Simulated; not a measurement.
# Pt5Sr, a composed functional: a self-consistent calculation at fixed positions

Program: an electronic-structure code (development build), plane waves with its own PAW datasets. The cell is disordered. It was generated, and needn't be a real material.

## Input

Lengths are in Å, energies in eV and positions fractional. Keys for the starting density, mixing and convergence are left out.

```yaml
crystal:
  lattice:
    - [4.476437, -0.37071, 0.432648]
    - [-0.381899, 5.563765, -0.773103]
    - [0.066249, 0.125536, 4.765801]
  atoms:
    - { symbol: Pt, position: [0.513722, 0.215253, 0.772993] }
    - { symbol: Pt, position: [0.018041, 0.362999, 0.988932] }
    - { symbol: Pt, position: [0.456353, 0.673363, 0.332026] }
    - { symbol: Pt, position: [0.903836, 0.519016, 0.516321] }
    - { symbol: Pt, position: [0.251872, 0.788342, 0.861259] }
    - { symbol: Sr, position: [0.025906, 0.023121, 0.409237] }
kpoints:
  mp_grid: { grid: [4, 3, 4], shift: [0.0, 0.0, 0.0] }
magnetization:
  spin_polarized: false
scf:
  occupations: { method: tetrahedron }
  lower_state_search: "off"
hamiltonian:
  pseudopotentials: { kind: paw }
  xc:
    exchange: { pbe: { weight: 1.0, kappa: 0.791, mu: 0.2237 } }
    correlation: lda
basis:
  ecutwfc: 420
```

## Result

- Free energy: -66690.8997 eV per cell, -11115.1500 eV per atom (its zero depends on the PAW datasets)
- Valence electrons: 100
- k-points at the start of the run: 26
- Spin: not polarised

Electrons near each atom are the smooth valence density's integral over a sphere (radii in Å: Pt 1.40, Sr 1.40). The spheres may overlap, only waves up to 11 Å⁻¹ are summed, and the values aren't ionic charges.

| Atom | Electrons |
|---|---|
| Pt 1 | 17.14 |
| Pt 2 | 17.17 |
| Pt 3 | 17.05 |
| Pt 4 | 17.28 |
| Pt 5 | 17.15 |
| Sr 6 | 8.31 |

Long-wave Fourier components of the smooth valence density, as its integral over the cell times exp(-iG·r), in electrons:

| h k l | d, Å | Re | Im |
|---|---|---|---|
| 0 1 0 | 5.530 | -17.8 | 2.63 |
| 0 0 1 | 4.718 | -1.55 | 11.6 |
| 1 0 0 | 4.435 | 4.35 | -11.4 |
| 0 1 -1 | 3.774 | -8.11 | -15.3 |
| 1 -1 0 | 3.748 | -24.8 | -0.61 |
| 0 1 1 | 3.429 | 16.8 | -4.29 |
| 1 0 1 | 3.389 | 5.85 | -16.3 |
| 1 1 0 | 3.229 | 3.71 | -14.6 |
| 1 -1 1 | 3.162 | 11.7 | -9.62 |
| 1 0 -1 | 3.094 | -2.41 | -9.84 |
| 0 2 0 | 2.765 | -11.5 | -1.40 |
| 1 -1 -1 | 2.750 | -29.0 | 22.7 |
| 1 1 1 | 2.677 | -12.7 | -1.05 |
| 1 1 -1 | 2.653 | 14.2 | 5.49 |

This state isn't known to be the ground state.
